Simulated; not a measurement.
# Na2Sc2O4, PBE: a self-consistent calculation at fixed positions

Program: an electronic-structure code (development build), plane waves with its own PAW datasets. The cell is a slab in vacuum. It was generated, and needn't be a real material.

## Input

Lengths are in Å, energies in eV and positions fractional. Keys for the starting density, mixing and convergence are left out.

```yaml
crystal:
  lattice:
    - [5.808447, 0.0, 0.0]
    - [0.027194, 3.057531, 0.0]
    - [0.0, 0.0, 16.27757]
  atoms:
    - { symbol: Na, position: [0.485206, 0.426599, 0.033815] }
    - { symbol: Na, position: [0.328544, 0.87683, 0.198472] }
    - { symbol: Sc, position: [0.963872, 0.837711, 0.041628] }
    - { symbol: Sc, position: [0.802621, 0.376759, 0.195924] }
    - { symbol: O, position: [0.666819, 0.870309, 0.12149] }
    - { symbol: O, position: [0.507812, 0.385437, 0.290295] }
    - { symbol: O, position: [0.10986, 0.38332, 0.117045] }
    - { symbol: O, position: [0.948246, 0.862928, 0.278001] }
kpoints:
  mp_grid: { grid: [3, 6, 1], shift: [0.5, 0.0, 0.0] }
magnetization:
  spin_polarized: false
scf:
  occupations: { method: fermi_dirac }
  lower_state_search: "off"
hamiltonian:
  pseudopotentials: { kind: paw }
  xc: pbe
basis:
  ecutwfc: 420
```

## Result

- Free energy: -9515.6493 eV per cell, -1189.4562 eV per atom (its zero depends on the PAW datasets)
- Energy extrapolated to zero smearing: -9515.5199 eV per cell
- Valence electrons: 64
- k-points at the start of the run: 10
- Spin: not polarised

Electrons near each atom are the smooth valence density's integral over a sphere (radii in Å: Na 1.40, Sc 1.40, O 0.95). The spheres may overlap, only waves up to 11 Å⁻¹ are summed, and the values aren't ionic charges.

| Atom | Electrons |
|---|---|
| Na 1 | 8.41 |
| Na 2 | 8.47 |
| Sc 3 | 9.73 |
| Sc 4 | 9.92 |
| O 5 | 5.72 |
| O 6 | 5.29 |
| O 7 | 5.66 |
| O 8 | 5.41 |

Long-wave Fourier components of the smooth valence density, as its integral over the cell times exp(-iG·r), in electrons:

| h k l | d, Å | Re | Im |
|---|---|---|---|
| 0 0 1 | 16.278 | 31.3 | -42.9 |
| 0 0 2 | 8.139 | -7.95 | -26.4 |
| 1 0 0 | 5.808 | 1.29 | 6.22 |
| 1 0 1 | 5.470 | 6.70 | 1.81 |
| 1 0 -1 | 5.470 | -2.57 | 2.85 |
| 0 0 3 | 5.426 | -1.83 | -1.84 |
| 1 0 2 | 4.728 | 3.18 | -4.40 |
| 1 0 -2 | 4.728 | -1.05 | 0.99 |
| 0 0 4 | 4.069 | 8.57 | -6.77 |
| 1 0 3 | 3.965 | -1.70 | -2.48 |
| 1 0 -3 | 3.965 | -1.36 | 2.16 |
| 1 0 4 | 3.333 | -0.62 | -0.88 |
| 1 0 -4 | 3.333 | -3.28 | 1.23 |
| 0 0 5 | 3.256 | 2.84 | -10.3 |

This state isn't known to be the ground state.
